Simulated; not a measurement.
# Ru3Gd3Ge3, PBE: a self-consistent calculation at fixed positions

Program: an electronic-structure code (development build), plane waves with its own PAW datasets. The cell is a known structure type with other elements put in, then strained and with its atoms displaced. It was generated, and needn't be a real material.

## Input

Lengths are in Å, energies in eV and positions fractional. Keys for the starting density, mixing and convergence are left out.

```yaml
crystal:
  lattice:
    - [3.631917, 6.429203, -0.057925]
    - [-3.741447, 6.49244, -0.012155]
    - [-0.025144, -0.022227, 4.209062]
  atoms:
    - { symbol: Ru, position: [0.246828, 0.756894, 0.980103] }
    - { symbol: Ru, position: [0.747163, 0.006088, 0.977979] }
    - { symbol: Ru, position: [0.988508, 0.252949, 0.00577] }
    - { symbol: Gd, position: [0.574164, 0.429127, 0.497529] }
    - { symbol: Gd, position: [0.41366, 0.002, 0.493937] }
    - { symbol: Gd, position: [0.994915, 0.573467, 0.519316] }
    - { symbol: Ge, position: [0.003783, 0.991781, 0.510668] }
    - { symbol: Ge, position: [0.334664, 0.332302, 0.993898] }
    - { symbol: Ge, position: [0.664961, 0.677642, 0.992639] }
kpoints:
  mp_grid: { grid: [3, 3, 4], shift: [0.5, 0.5, 0.5] }
magnetization:
  spin_polarized: false
scf:
  occupations: { method: fermi_dirac }
  lower_state_search: "off"
hamiltonian:
  pseudopotentials: { kind: paw }
  xc: pbe
basis:
  ecutwfc: 420
```

## Result

- Free energy: -58499.9830 eV per cell, -6499.9981 eV per atom (its zero depends on the PAW datasets)
- Energy extrapolated to zero smearing: -58498.6956 eV per cell
- Valence electrons: 144
- k-points at the start of the run: 18
- Spin: not polarised

Electrons near each atom are the smooth valence density's integral over a sphere (radii in Å: Ru 1.40, Gd 1.40, Ge 1.40). The spheres may overlap, only waves up to 11 Å⁻¹ are summed, and the values aren't ionic charges.

| Atom | Electrons |
|---|---|
| Ru 1 | 14.80 |
| Ru 2 | 14.79 |
| Ru 3 | 14.76 |
| Gd 4 | 15.81 |
| Gd 5 | 15.82 |
| Gd 6 | 15.82 |
| Ge 7 | 12.88 |
| Ge 8 | 12.95 |
| Ge 9 | 12.98 |

Long-wave Fourier components of the smooth valence density, as its integral over the cell times exp(-iG·r), in electrons:

| h k l | d, Å | Re | Im |
|---|---|---|---|
| 1 1 0 | 6.460 | 2.56 | -1.28 |
| 0 1 0 | 6.451 | 2.90 | 0.51 |
| 1 0 0 | 6.356 | 2.24 | 0.17 |
| 0 0 1 | 4.209 | 8.38 | 5.45 |
| 1 2 0 | 3.747 | 8.08 | 1.17 |
| 2 1 0 | 3.691 | 5.98 | -1.93 |
| 1 -1 0 | 3.686 | 5.48 | -0.15 |
| 1 1 -1 | 3.544 | 2.01 | 0.52 |
| 1 0 -1 | 3.535 | -0.84 | -0.42 |
| 0 1 1 | 3.534 | -2.34 | -0.43 |
| 0 1 -1 | 3.516 | 2.82 | -1.02 |
| 1 1 1 | 3.509 | -3.42 | 1.55 |
| 1 0 1 | 3.484 | -1.62 | 3.24 |
| 2 2 0 | 3.230 | 14.6 | 0.76 |

This state isn't known to be the ground state.
